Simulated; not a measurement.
# Fe2O5Sr3Ti2, PBE +U: a self-consistent calculation at fixed positions

Program: an electronic-structure code (development build), plane waves with its own PAW datasets. The cell is a known structure type with other elements put in, then strained and with its atoms displaced. It was generated, and needn't be a real material.

## Input

Lengths are in Å, energies in eV and positions fractional. Keys for the starting density, mixing and convergence are left out.

```yaml
crystal:
  lattice:
    - [0.050862, 3.711231, 0.004863]
    - [3.611451, 0.050862, -0.032656]
    - [1.936088, 1.865421, -12.204007]
  atoms:
    - { symbol: Fe, position: [0.428885, 0.393434, 0.16038], spin: 4.0 }
    - { symbol: Fe, position: [0.585663, 0.596735, 0.850725], spin: 4.0 }
    - { symbol: O, position: [0.094171, 0.532605, 0.827628] }
    - { symbol: O, position: [0.569039, 0.058174, 0.845669] }
    - { symbol: O, position: [0.937533, 0.399294, 0.165419] }
    - { symbol: O, position: [0.409809, 0.930577, 0.174418] }
    - { symbol: Sr, position: [0.153984, 0.140097, 0.718952] }
    - { symbol: Sr, position: [0.83058, 0.860354, 0.300556] }
    - { symbol: Ti, position: [0.281703, 0.294967, 0.390758], spin: 1.0 }
    - { symbol: Ti, position: [0.712793, 0.713048, 0.5985], spin: 1.0 }
    - { symbol: Sr, position: [0.012309, 0.011026, 0.000321] }
    - { symbol: O, position: [0.46119, 0.510025, 0.989491] }
kpoints:
  mp_grid: { grid: [5, 5, 2], shift: [0.5, 0.0, 0.5] }
magnetization:
  spin_polarized: true
scf:
  occupations: { method: fermi_dirac, width: 0.0246 }
hamiltonian:
  pseudopotentials: { kind: paw }
  xc: pbe
  hubbard:
    projectors: all-electron-ortho-atomic
    sites:
      - { species: Fe, l: d, u_eff: 6.27 }
      - { species: Ti, l: d, u_eff: 2.66 }
basis:
  ecutwfc: 420
```

## Result

- Free energy: -27415.5982 eV per cell, -2284.6332 eV per atom (its zero depends on the PAW datasets)
- Energy extrapolated to zero smearing: -27415.5953 eV per cell
- Valence electrons: 116
- k-points at the start of the run: 25
- Spin: collinear
- Total spin moment of the cell: about 1.1 μB

Electrons near each atom are the smooth valence density's integral over a sphere (radii in Å: Fe 1.40, O 0.95, Sr 1.40, Ti 1.40). The spheres may overlap, only waves up to 11 Å⁻¹ are summed, and the values aren't ionic charges. The spin moments are the program's own, from other spheres that don't overlap.

| Atom | Electrons | Spin moment, μB |
|---|---|---|
| Fe 1 | 17.34 | -2.60 |
| Fe 2 | 17.80 | 3.20 |
| O 3 | 5.87 | 0.08 |
| O 4 | 5.94 | 0.10 |
| O 5 | 5.82 | 0.06 |
| O 6 | 5.90 | 0.01 |
| Sr 7 | 8.58 | -0.08 |
| Sr 8 | 8.49 | 0.12 |
| Ti 9 | 10.86 | 2.10 |
| Ti 10 | 10.72 | -2.15 |
| Sr 11 | 8.20 | 0.00 |
| O 12 | 5.85 | 0.14 |

Long-wave Fourier components of the smooth valence density, as its integral over the cell times exp(-iG·r), in electrons:

| h k l | d, Å | Re | Im |
|---|---|---|---|
| 0 0 1 | 12.189 | 21.6 | -0.85 |
| 0 0 2 | 6.094 | -16.6 | 3.86 |
| 0 0 3 | 4.063 | -19.0 | 3.86 |
| 1 0 0 | 3.670 | -18.5 | -1.92 |
| 1 0 1 | 3.666 | -20.3 | -1.34 |
| 0 1 1 | 3.580 | -22.1 | -2.81 |
| 0 1 0 | 3.562 | -15.9 | -2.34 |
| 1 0 -1 | 3.379 | -0.08 | -2.69 |
| 1 0 2 | 3.371 | 2.24 | 0.03 |
| 0 1 2 | 3.321 | -1.46 | 1.85 |
| 0 1 -1 | 3.278 | 4.88 | -1.08 |
| 0 0 4 | 3.047 | -23.9 | 1.58 |
| 1 0 -2 | 2.957 | 1.93 | 2.71 |
| 1 0 3 | 2.948 | 0.22 | -6.85 |

This state isn't known to be the ground state.
